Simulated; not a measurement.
# PtNiF6, PBE +U: a self-consistent calculation at fixed positions

Program: an electronic-structure code (development build), plane waves with its own PAW datasets. The cell is a known structure type with other elements put in, then strained and with its atoms displaced. It was generated, and needn't be a real material.

## Input

Lengths are in Å, energies in eV and positions fractional. Keys for the starting density, mixing and convergence are left out.

```yaml
crystal:
  lattice:
    - [5.042336, -0.008502, -0.016693]
    - [-2.528532, 4.340104, -0.02156]
    - [-0.01046, -2.922359, 4.637136]
  atoms:
    - { symbol: Pt, position: [0.002102, 0.005129, 0.997174] }
    - { symbol: Ni, position: [0.518665, 0.012027, 0.490378] }
    - { symbol: F, position: [0.253958, 0.899486, 0.753038] }
    - { symbol: F, position: [0.889759, 0.142442, 0.772285] }
    - { symbol: F, position: [0.637046, 0.504084, 0.743135] }
    - { symbol: F, position: [0.761999, 0.13276, 0.251159] }
    - { symbol: F, position: [0.116347, 0.906087, 0.24384] }
    - { symbol: F, position: [0.359418, 0.484831, 0.233747] }
kpoints:
  mp_grid: { grid: [4, 5, 4], shift: [0.0, 0.0, 0.0] }
magnetization:
  spin_polarized: true
scf:
  occupations: { method: tetrahedron }
hamiltonian:
  pseudopotentials: { kind: paw }
  xc: pbe
  hubbard:
    projectors: all-electron-ortho-atomic
    sites: [{ species: Ni, l: d, u_eff: 6.96 }]
basis:
  ecutwfc: 420
```

## Result

- Free energy: -23206.5999 eV per cell, -2900.8250 eV per atom (its zero depends on the PAW datasets)
- Valence electrons: 78
- k-points at the start of the run: 42
- Spin: collinear
- Total spin moment of the cell: about 2.0 μB

Electrons near each atom are the smooth valence density's integral over a sphere (radii in Å: Pt 1.40, Ni 1.38, F 0.96). The spheres may overlap, only waves up to 11 Å⁻¹ are summed, and the values aren't ionic charges. The spin moments are the program's own, from other spheres that don't overlap.

| Atom | Electrons | Spin moment, μB |
|---|---|---|
| Pt 1 | 18.08 | 0.02 |
| Ni 2 | 17.56 | 1.73 |
| F 3 | 6.74 | 0.02 |
| F 4 | 6.79 | 0.02 |
| F 5 | 6.77 | 0.02 |
| F 6 | 6.76 | 0.02 |
| F 7 | 6.81 | 0.02 |
| F 8 | 6.79 | 0.02 |

Eigenvalues of the Hubbard occupation matrices (spin up; spin down):

- Ni 2 3d: 0.99 0.99 1.00 1.00 1.00; 0.08 0.09 1.00 1.00 1.00

Long-wave Fourier components of the smooth valence density, as its integral over the cell times exp(-iG·r), in electrons:

| h k l | d, Å | Re | Im |
|---|---|---|---|
| 0 0 1 | 4.617 | 0.09 | -0.68 |
| 1 -1 0 | 4.162 | 0.12 | 0.44 |
| 0 1 -1 | 4.154 | -0.48 | 1.40 |
| 1 0 0 | 4.137 | 0.02 | 1.31 |
| 1 0 -1 | 3.706 | 32.1 | -2.77 |
| 1 -1 1 | 3.695 | 32.9 | 0.54 |
| 0 1 0 | 3.652 | 32.1 | -4.12 |
| 0 1 -2 | 2.724 | 16.1 | -3.28 |
| 1 -1 -1 | 2.711 | 17.3 | 0.76 |
| 1 0 1 | 2.693 | 18.4 | -1.58 |
| 2 -1 0 | 2.521 | 9.06 | -2.54 |
| 1 -2 1 | 2.511 | 7.18 | -0.13 |
| 1 1 -1 | 2.504 | 6.61 | -2.53 |
| 1 0 -2 | 2.350 | -3.07 | 1.07 |

This state isn't known to be the ground state.
